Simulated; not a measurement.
# GeAg2Se4Ba, a composed functional: a self-consistent calculation at fixed positions

Program: an electronic-structure code (development build), plane waves with its own PAW datasets. The cell is a known structure type with other elements put in, then strained and with its atoms displaced. It was generated, and needn't be a real material.

## Input

Lengths are in Å, energies in eV and positions fractional. Keys for the starting density, mixing and convergence are left out.

```yaml
crystal:
  lattice:
    - [-3.527178, 3.479579, 4.108677]
    - [3.539345, -3.405535, 4.055977]
    - [3.539902, 3.418259, -4.045614]
  atoms:
    - { symbol: Ge, position: [0.510823, 0.486984, 0.004726] }
    - { symbol: Ag, position: [0.728706, 0.253357, 0.500388] }
    - { symbol: Ag, position: [0.255345, 0.751684, 0.50144] }
    - { symbol: Se, position: [0.52398, 0.521045, 0.364199] }
    - { symbol: Se, position: [0.473879, 0.859885, 0.998681] }
    - { symbol: Se, position: [0.15321, 0.15941, 0.623278] }
    - { symbol: Se, position: [0.835165, 0.467573, 0.996662] }
    - { symbol: Ba, position: [0.005225, 0.007481, 0.999254] }
kpoints:
  mp_grid: { grid: [4, 4, 4], shift: [0.0, 0.0, 0.0] }
magnetization:
  spin_polarized: false
scf:
  occupations: { method: gaussian, width: 0.0336 }
  lower_state_search: "off"
hamiltonian:
  pseudopotentials: { kind: paw }
  xc: { exchange: { pbe: 0.48, rpbe: 0.52 }, correlation: lda }
basis:
  ecutwfc: 420
```

## Result

- Free energy: -47694.8086 eV per cell, -5961.8511 eV per atom (its zero depends on the PAW datasets)
- Energy extrapolated to zero smearing: -47694.8086 eV per cell
- Valence electrons: 126
- k-points at the start of the run: 36
- Spin: not polarised

Electrons near each atom are the smooth valence density's integral over a sphere (radii in Å: Ge 1.40, Ag 1.40, Se 1.40, Ba 1.40). The spheres may overlap, only waves up to 11 Å⁻¹ are summed, and the values aren't ionic charges.

| Atom | Electrons |
|---|---|
| Ge 1 | 13.63 |
| Ag 2 | 18.11 |
| Ag 3 | 18.07 |
| Se 4 | 15.37 |
| Se 5 | 15.18 |
| Se 6 | 15.23 |
| Se 7 | 15.39 |
| Ba 8 | 7.37 |

Long-wave Fourier components of the smooth valence density, as the integral over the cell of the density times exp(-iG·r), in electrons:

| h k l | d, Å | Re | Im |
|---|---|---|---|
| 0 1 0 | 5.356 | -16.6 | -3.29 |
| 1 0 -1 | 5.341 | -15.4 | 0.88 |
| 1 0 0 | 5.316 | -20.6 | 0.80 |
| 0 1 -1 | 5.222 | -15.6 | -2.00 |
| 0 0 1 | 4.949 | -5.51 | -0.47 |
| 1 -1 0 | 4.931 | -6.24 | -4.61 |
| 1 1 -1 | 4.082 | -34.8 | -0.71 |
| 1 -1 -1 | 3.540 | 9.40 | 0.53 |
| 1 -1 1 | 3.449 | 8.35 | -2.14 |
| 1 1 0 | 3.172 | 37.0 | -33.5 |
| 2 0 -1 | 3.162 | 35.6 | 35.8 |
| 0 2 -1 | 3.127 | 39.1 | 36.9 |
| 1 1 -2 | 3.126 | 35.2 | -33.4 |
| 0 1 1 | 2.953 | 0.49 | 23.2 |

This state isn't known to be the ground state.
